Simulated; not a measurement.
# Cl8Li4Ni2, a composed functional: a self-consistent calculation at fixed positions

Program: an electronic-structure code (development build), plane waves with its own PAW datasets. The cell is a known structure type with other elements put in, at an estimated volume. It was generated, and needn't be a real material.

## Input

Lengths are in Å, energies in eV and positions fractional. Keys for the starting density, mixing and convergence are left out.

```yaml
crystal:
  lattice:
    - [0.0, 5.149842, 5.149842]
    - [5.149842, 0.0, 5.149842]
    - [5.149842, 5.149842, 0.0]
  atoms:
    - { symbol: Cl, position: [0.25286, 0.25286, 0.25286] }
    - { symbol: Cl, position: [0.25858, 0.74714, 0.74714] }
    - { symbol: Cl, position: [0.25286, 0.25286, 0.74142] }
    - { symbol: Cl, position: [0.74714, 0.25858, 0.74714] }
    - { symbol: Cl, position: [0.74142, 0.25286, 0.25286] }
    - { symbol: Cl, position: [0.74714, 0.74714, 0.74714] }
    - { symbol: Cl, position: [0.25286, 0.74142, 0.25286] }
    - { symbol: Cl, position: [0.74714, 0.74714, 0.25858] }
    - { symbol: Li, position: [0.5, 0.5, 0.5] }
    - { symbol: Li, position: [0.0, 0.5, 0.5] }
    - { symbol: Li, position: [0.5, 0.5, 0.0] }
    - { symbol: Li, position: [0.5, 0.0, 0.5] }
    - { symbol: Ni, position: [0.125, 0.125, 0.125] }
    - { symbol: Ni, position: [0.875, 0.875, 0.875] }
kpoints:
  mp_grid: { grid: [3, 3, 3], shift: [0.0, 0.0, 0.0] }
magnetization:
  spin_polarized: false
scf:
  occupations: { method: fermi_dirac }
  lower_state_search: "off"
hamiltonian:
  pseudopotentials: { kind: paw }
  xc: { exchange: r2scan, correlation: pbe }
basis:
  ecutwfc: 500
```

## Result

- Free energy: -21197.8871 eV per cell, -1514.1348 eV per atom (its zero depends on the PAW datasets)
- Energy extrapolated to zero smearing: -21197.5823 eV per cell
- Valence electrons: 104
- k-points at the start of the run: 4
- Spin: not polarised

Electrons near each atom are the smooth valence density's integral over a sphere (radii in Å: Cl 1.28, Li 1.40, Ni 1.38). The spheres may overlap, only waves up to 11 Å⁻¹ are summed, and the values aren't ionic charges.

| Atom | Electrons |
|---|---|
| Cl 1 | 6.28 |
| Cl 2 | 6.28 |
| Cl 3 | 6.28 |
| Cl 4 | 6.28 |
| Cl 5 | 6.28 |
| Cl 6 | 6.28 |
| Cl 7 | 6.28 |
| Cl 8 | 6.28 |
| Li 9 | 2.67 |
| Li 10 | 2.67 |
| Li 11 | 2.67 |
| Li 12 | 2.67 |
| Ni 13 | 17.36 |
| Ni 14 | 17.36 |

Long-wave Fourier components of the smooth valence density, as its integral over the cell times exp(-iG·r), in electrons:

| h k l | d, Å | Re | Im |
|---|---|---|---|
| 0 0 1 | 5.947 | 17.1 | 0.00 |
| 0 1 0 | 5.947 | 17.1 | 0.00 |
| 1 0 0 | 5.947 | 17.1 | 0.00 |
| 1 1 1 | 5.947 | -17.1 | 0.00 |
| 0 1 -1 | 3.642 | 29.0 | 0.00 |
| 1 0 -1 | 3.642 | 29.0 | 0.00 |
| 1 1 2 | 3.642 | -29.0 | 0.00 |
| 1 -1 0 | 3.642 | 29.0 | 0.00 |
| 1 2 1 | 3.642 | -29.0 | 0.00 |
| 2 1 1 | 3.642 | -29.0 | 0.00 |
| 0 1 2 | 3.106 | -22.8 | 0.00 |
| 0 2 1 | 3.106 | -22.8 | 0.00 |
| 1 0 2 | 3.106 | -22.8 | 0.00 |
| 1 1 -1 | 3.106 | 22.8 | 0.00 |

This state isn't known to be the ground state.
